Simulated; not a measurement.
# Yb4Br8, a composed functional: a self-consistent calculation at fixed positions

Program: an electronic-structure code (development build), plane waves with its own PAW datasets. The cell is strained, with displaced atoms. It was generated, and needn't be a real material.

## Input

Lengths are in Å, energies in eV and positions fractional. Keys for the starting density, mixing and convergence are left out.

```yaml
crystal:
  lattice:
    - [6.552608, -0.017467, 0.009069]
    - [-0.01228, 6.792394, 4.31298]
    - [0.024236, -6.811853, 4.343837]
  atoms:
    - { symbol: Yb, position: [0.984846, 0.007513, 0.007915] }
    - { symbol: Yb, position: [0.036893, 0.505977, 0.499567] }
    - { symbol: Yb, position: [0.493265, 0.473251, 0.995339] }
    - { symbol: Yb, position: [0.48409, 0.014781, 0.505119] }
    - { symbol: Br, position: [0.286732, 0.67941, 0.342123] }
    - { symbol: Br, position: [0.234959, 0.145889, 0.824839] }
    - { symbol: Br, position: [0.744454, 0.813017, 0.137285] }
    - { symbol: Br, position: [0.740781, 0.348804, 0.679673] }
    - { symbol: Br, position: [0.761423, 0.313019, 0.185612] }
    - { symbol: Br, position: [0.774324, 0.836415, 0.663169] }
    - { symbol: Br, position: [0.210788, 0.175799, 0.327633] }
    - { symbol: Br, position: [0.237386, 0.67237, 0.816818] }
kpoints:
  mp_grid: { grid: [3, 3, 3], shift: [0.0, 0.5, 0.5] }
magnetization:
  spin_polarized: false
scf:
  occupations: { method: methfessel_paxton, width: 0.0176 }
  lower_state_search: "off"
hamiltonian:
  pseudopotentials: { kind: paw }
  xc:
    exchange: { pbe: { weight: 1.0, kappa: 0.692, mu: 0.1806 } }
    correlation: pbe
basis:
  ecutwfc: 420
```

## Result

- Free energy: -77066.9559 eV per cell, -6422.2463 eV per atom (its zero depends on the PAW datasets)
- Energy extrapolated to zero smearing: -77066.9559 eV per cell
- Valence electrons: 152
- k-points at the start of the run: 14
- Spin: not polarised

Electrons near each atom are the smooth valence density's integral over a sphere (radii in Å: Yb 1.40, Br 1.40). The spheres may overlap, only waves up to 11 Å⁻¹ are summed, and the values aren't ionic charges.

| Atom | Electrons |
|---|---|
| Yb 1 | 22.19 |
| Yb 2 | 22.15 |
| Yb 3 | 22.04 |
| Yb 4 | 22.05 |
| Br 5 | 6.17 |
| Br 6 | 6.16 |
| Br 7 | 6.14 |
| Br 8 | 6.13 |
| Br 9 | 6.16 |
| Br 10 | 6.12 |
| Br 11 | 6.19 |
| Br 12 | 6.15 |

Long-wave Fourier components of the smooth valence density, as the integral over the cell of the density times exp(-iG·r), in electrons:

| h k l | d, Å | Re | Im |
|---|---|---|---|
| 0 0 1 | 7.318 | -0.36 | 1.27 |
| 0 1 0 | 7.289 | 0.80 | -5.00 |
| 0 1 -1 | 6.802 | 3.08 | -2.42 |
| 1 0 0 | 6.553 | 1.41 | -5.60 |
| 1 0 1 | 4.894 | 1.01 | 7.48 |
| 1 -1 0 | 4.874 | 1.61 | 1.04 |
| 1 1 0 | 4.872 | 2.14 | 7.50 |
| 1 0 -1 | 4.869 | 0.08 | 10.4 |
| 1 -1 1 | 4.732 | 82.9 | -1.32 |
| 1 1 -1 | 4.707 | 79.2 | 1.35 |
| 0 1 1 | 4.328 | 0.06 | -3.42 |
| 0 1 -2 | 4.024 | -0.14 | 1.92 |
| 0 2 -1 | 4.010 | -0.27 | 5.34 |
| 0 0 2 | 3.659 | 56.6 | -2.14 |

This state isn't known to be the ground state.
